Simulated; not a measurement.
# Ru4Tb2Ge4, PBE: a self-consistent calculation at fixed positions

Program: an electronic-structure code (development build), plane waves with its own PAW datasets. The cell is strained, with displaced atoms. It was generated, and needn't be a real material.

## Input

Lengths are in Å, energies in eV and positions fractional. Keys for the starting density, mixing and convergence are left out.

```yaml
crystal:
  lattice:
    - [-2.170137, 2.120589, 4.7481]
    - [4.278341, 0.028897, -0.038809]
    - [2.227931, 6.731721, -4.881477]
  atoms:
    - { symbol: Ru, position: [0.121904, 0.247084, 0.624664] }
    - { symbol: Ru, position: [0.620316, 0.252334, 0.127139] }
    - { symbol: Ru, position: [0.37185, 0.751966, 0.872922] }
    - { symbol: Ru, position: [0.875605, 0.741559, 0.380585] }
    - { symbol: Tb, position: [0.999253, 0.99108, 0.003199] }
    - { symbol: Tb, position: [0.501664, 0.994732, 0.496369] }
    - { symbol: Ge, position: [0.046972, 0.363378, 0.312421] }
    - { symbol: Ge, position: [0.554198, 0.377454, 0.814936] }
    - { symbol: Ge, position: [0.449056, 0.629664, 0.187223] }
    - { symbol: Ge, position: [0.94911, 0.628035, 0.689757] }
kpoints:
  mp_grid: { grid: [4, 5, 3], shift: [0.0, 0.5, 0.5] }
magnetization:
  spin_polarized: false
scf:
  occupations: { method: fermi_dirac }
  lower_state_search: "off"
hamiltonian:
  pseudopotentials: { kind: paw }
  xc: pbe
basis:
  ecutwfc: 420
```

## Result

- Free energy: -60577.6633 eV per cell, -6057.7663 eV per atom (its zero depends on the PAW datasets)
- Energy extrapolated to zero smearing: -60576.7613 eV per cell
- Valence electrons: 158
- k-points at the start of the run: 31
- Spin: not polarised

Electrons near each atom are the smooth valence density's integral over a sphere (radii in Å: Ru 1.40, Tb 1.40, Ge 1.40). The spheres may overlap, only waves up to 11 Å⁻¹ are summed, and the values aren't ionic charges.

| Atom | Electrons |
|---|---|
| Ru 1 | 15.30 |
| Ru 2 | 15.33 |
| Ru 3 | 15.31 |
| Ru 4 | 15.32 |
| Tb 5 | 16.80 |
| Tb 6 | 16.79 |
| Ge 7 | 13.46 |
| Ge 8 | 13.44 |
| Ge 9 | 13.46 |
| Ge 10 | 13.50 |

Long-wave Fourier components of the smooth valence density, as its integral over the cell times exp(-iG·r), in electrons:

| h k l | d, Å | Re | Im |
|---|---|---|---|
| 0 0 1 | 8.122 | -0.28 | -0.40 |
| 1 0 0 | 5.082 | 0.31 | 0.43 |
| 1 0 -1 | 4.760 | -25.2 | -1.44 |
| 0 0 2 | 4.061 | -3.21 | 0.48 |
| 1 0 1 | 3.965 | -1.66 | 0.14 |
| 1 -1 -1 | 3.929 | -1.32 | -1.50 |
| 0 1 0 | 3.875 | -3.18 | 1.16 |
| 0 1 1 | 3.771 | -1.35 | -0.16 |
| 1 -1 0 | 3.759 | -0.07 | -0.93 |
| 1 0 -2 | 3.538 | 0.82 | 1.17 |
| 1 -1 -2 | 3.350 | 0.33 | 0.99 |
| 0 1 -1 | 3.276 | 0.86 | 0.81 |
| 0 1 2 | 3.095 | 23.2 | 0.91 |
| 1 -1 1 | 3.056 | 23.3 | -1.29 |

This state isn't known to be the ground state.
